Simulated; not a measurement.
# Ga2Pb2N2, r2SCAN: a self-consistent calculation at fixed positions

Program: an electronic-structure code (development build), plane waves with its own PAW datasets. The cell is a known structure type with other elements put in, at an estimated volume. It was generated, and needn't be a real material.

## Input

Lengths are in Å, energies in eV and positions fractional. Keys for the starting density, mixing and convergence are left out.

```yaml
crystal:
  lattice:
    - [3.726393, 0.0, 0.0]
    - [0.0, 3.726393, 0.0]
    - [0.0, 0.0, 7.889097]
  atoms:
    - { symbol: Ga, position: [0.0, 0.5, 0.0839] }
    - { symbol: Ga, position: [0.5, 0.0, 0.9161] }
    - { symbol: Pb, position: [0.0, 0.5, 0.6503] }
    - { symbol: Pb, position: [0.5, 0.0, 0.3497] }
    - { symbol: "N", position: [0.0, 0.5, 0.33] }
    - { symbol: "N", position: [0.5, 0.0, 0.67] }
kpoints:
  mp_grid: { grid: [5, 5, 3], shift: [0.5, 0.5, 0.5] }
magnetization:
  spin_polarized: false
scf:
  occupations: { method: fermi_dirac }
  lower_state_search: "off"
hamiltonian:
  pseudopotentials: { kind: paw }
  xc: r2scan
basis:
  ecutwfc: 500
```

## Result

- Free energy: -32189.3037 eV per cell, -5364.8839 eV per atom (its zero depends on the PAW datasets)
- Energy extrapolated to zero smearing: -32189.2732 eV per cell
- Valence electrons: 64
- k-points at the start of the run: 12
- Spin: not polarised

Electrons near each atom are the smooth valence density's integral over a sphere (radii in Å: Ga 1.40, Pb 1.40, N 1.02). The spheres may overlap, only waves up to 11 Å⁻¹ are summed, and the values aren't ionic charges.

| Atom | Electrons |
|---|---|
| Ga 1 | 12.03 |
| Ga 2 | 12.03 |
| Pb 3 | 11.87 |
| Pb 4 | 11.87 |
| N 5 | 4.72 |
| N 6 | 4.72 |

Long-wave Fourier components of the smooth valence density, as its integral over the cell times exp(-iG·r), in electrons:

| h k l | d, Å | Re | Im |
|---|---|---|---|
| 0 0 1 | 7.889 | 1.71 | 0.00 |
| 0 0 2 | 3.945 | -0.14 | 0.00 |
| 0 1 1 | 3.369 | 0.00 | 2.69 |
| 0 1 -1 | 3.369 | 0.00 | -2.69 |
| 1 0 1 | 3.369 | 0.00 | -2.69 |
| 1 0 -1 | 3.369 | 0.00 | 2.69 |
| 0 1 2 | 2.709 | 0.00 | 22.1 |
| 0 1 -2 | 2.709 | 0.00 | -22.1 |
| 1 0 2 | 2.709 | 0.00 | -22.1 |
| 1 0 -2 | 2.709 | 0.00 | 22.1 |
| 1 1 0 | 2.635 | -35.9 | 0.00 |
| 1 -1 0 | 2.635 | -35.9 | 0.00 |
| 0 0 3 | 2.630 | 18.7 | 0.00 |
| 1 1 1 | 2.499 | -4.22 | 0.00 |

This state isn't known to be the ground state.
